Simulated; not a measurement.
# Ge2Zr2S2, a composed functional: a self-consistent calculation at fixed positions

Program: an electronic-structure code (development build), plane waves with its own PAW datasets. The cell is strained, with displaced atoms. It was generated, and needn't be a real material.

## Input

Lengths are in Å, energies in eV and positions fractional. Keys for the starting density, mixing and convergence are left out.

```yaml
crystal:
  lattice:
    - [3.678726, 0.06728, 0.005294]
    - [0.06728, 3.557746, -0.094191]
    - [0.011732, -0.208733, 7.594885]
  atoms:
    - { symbol: Ge, position: [0.958098, 0.059813, 0.021363] }
    - { symbol: Ge, position: [0.51453, 0.558843, 0.017215] }
    - { symbol: Zr, position: [0.978515, 0.502187, 0.281075] }
    - { symbol: Zr, position: [0.478613, 0.953088, 0.706839] }
    - { symbol: S, position: [0.928297, 0.482074, 0.633331] }
    - { symbol: S, position: [0.532144, 0.999477, 0.381206] }
kpoints:
  mp_grid: { grid: [5, 5, 3], shift: [0.5, 0.0, 0.0] }
magnetization:
  spin_polarized: false
scf:
  occupations: { method: fermi_dirac }
  lower_state_search: "off"
hamiltonian:
  pseudopotentials: { kind: paw }
  xc: { exchange: { rpw86: 0.52, b88: 0.48 }, correlation: lda }
basis:
  ecutwfc: 420
```

## Result

- Free energy: -19073.9280 eV per cell, -3178.9880 eV per atom (its zero depends on the PAW datasets)
- Energy extrapolated to zero smearing: -19073.9112 eV per cell
- Valence electrons: 64
- k-points at the start of the run: 38
- Spin: not polarised

Electrons near each atom are the smooth valence density's integral over a sphere (radii in Å: Ge 1.40, Zr 1.40, S 1.32). The spheres may overlap, only waves up to 11 Å⁻¹ are summed, and the values aren't ionic charges.

| Atom | Electrons |
|---|---|
| Ge 1 | 13.47 |
| Ge 2 | 13.41 |
| Zr 3 | 10.34 |
| Zr 4 | 10.21 |
| S 5 | 5.71 |
| S 6 | 5.71 |

Long-wave Fourier components of the smooth valence density, as its integral over the cell times exp(-iG·r), in electrons:

| h k l | d, Å | Re | Im |
|---|---|---|---|
| 0 0 1 | 7.587 | 13.7 | -3.01 |
| 0 0 2 | 3.793 | 7.76 | -6.25 |
| 1 0 0 | 3.677 | -0.57 | 6.13 |
| 0 1 0 | 3.552 | -0.35 | 1.73 |
| 1 0 1 | 3.314 | 2.14 | -6.63 |
| 1 0 -1 | 3.303 | -1.07 | 11.0 |
| 0 1 -1 | 3.286 | 0.93 | -8.24 |
| 0 1 1 | 3.152 | -2.21 | 7.24 |
| 0 1 -2 | 2.666 | 0.59 | -0.87 |
| 1 0 2 | 2.646 | -0.40 | 2.96 |
| 1 0 -2 | 2.634 | -1.83 | 2.90 |
| 1 1 0 | 2.604 | 3.59 | -8.39 |
| 0 0 3 | 2.529 | 24.9 | -5.88 |
| 0 1 2 | 2.526 | 1.02 | -1.89 |

This state isn't known to be the ground state.
